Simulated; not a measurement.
# Ni9Eu2, PBE: a self-consistent calculation at fixed positions

Program: an electronic-structure code (development build), plane waves with its own PAW datasets. The cell is a crystal's, with a point defect. It was generated, and needn't be a real material.

## Input

Lengths are in Å, energies in eV and positions fractional. Keys for the starting density, mixing and convergence are left out.

```yaml
crystal:
  lattice:
    - [2.421512, 4.345001, 0.114175]
    - [-2.483927, 4.381036, 0.049059]
    - [0.104823, 0.151712, 8.445584]
  atoms:
    - { symbol: Ni, position: [0.47766, 0.525563, 0.293159] }
    - { symbol: Ni, position: [0.483034, 0.509833, 0.742792] }
    - { symbol: Ni, position: [0.512409, 0.960584, 0.252136] }
    - { symbol: Ni, position: [0.521008, 0.970701, 0.746448] }
    - { symbol: Ni, position: [0.013441, 0.457193, 0.274161] }
    - { symbol: Eu, position: [0.011009, 0.021129, 0.994679] }
    - { symbol: Eu, position: [0.942109, 0.026924, 0.470509] }
    - { symbol: Ni, position: [0.347936, 0.300934, 0.993252] }
    - { symbol: Ni, position: [0.301284, 0.318006, 0.509418] }
    - { symbol: Ni, position: [0.673976, 0.616717, 8.3e-05] }
    - { symbol: Ni, position: [0.630992, 0.672631, 0.497752] }
kpoints:
  mp_grid: { grid: [4, 4, 2], shift: [0.5, 0.5, 0.5] }
magnetization:
  spin_polarized: false
scf:
  occupations: { method: fermi_dirac }
  lower_state_search: "off"
hamiltonian:
  pseudopotentials: { kind: paw }
  xc: pbe
basis:
  ecutwfc: 420
```

## Result

- Free energy: -70077.0379 eV per cell, -6370.6398 eV per atom (its zero depends on the PAW datasets)
- Energy extrapolated to zero smearing: -70075.9773 eV per cell
- Valence electrons: 196
- k-points at the start of the run: 16
- Spin: not polarised

Electrons near each atom are the smooth valence density's integral over a sphere (radii in Å: Ni 1.38, Eu 1.40). The spheres may overlap, only waves up to 11 Å⁻¹ are summed, and the values aren't ionic charges.

| Atom | Electrons |
|---|---|
| Ni 1 | 17.79 |
| Ni 2 | 17.49 |
| Ni 3 | 17.71 |
| Ni 4 | 17.49 |
| Ni 5 | 17.70 |
| Eu 6 | 14.80 |
| Eu 7 | 14.82 |
| Ni 8 | 17.48 |
| Ni 9 | 17.61 |
| Ni 10 | 17.51 |
| Ni 11 | 17.82 |

Long-wave Fourier components of the smooth valence density, as its integral over the cell times exp(-iG·r), in electrons:

| h k l | d, Å | Re | Im |
|---|---|---|---|
| 0 0 1 | 8.439 | -8.38 | -17.3 |
| 1 1 0 | 4.361 | -20.5 | -12.7 |
| 0 1 0 | 4.302 | -21.2 | -2.57 |
| 1 0 0 | 4.247 | -53.9 | -0.56 |
| 0 0 2 | 4.220 | 11.1 | 16.2 |
| 1 1 1 | 3.934 | -4.87 | 9.71 |
| 1 0 1 | 3.857 | 3.06 | -17.2 |
| 0 1 -1 | 3.840 | 4.24 | -15.2 |
| 0 1 1 | 3.826 | 3.57 | 7.92 |
| 1 1 -1 | 3.817 | 7.73 | -14.7 |
| 1 0 -1 | 3.733 | 3.36 | 17.5 |
| 1 1 2 | 3.090 | 8.21 | 5.54 |
| 1 0 2 | 3.056 | 28.9 | 4.14 |
| 0 1 -2 | 3.020 | 3.07 | -6.27 |

This state isn't known to be the ground state.
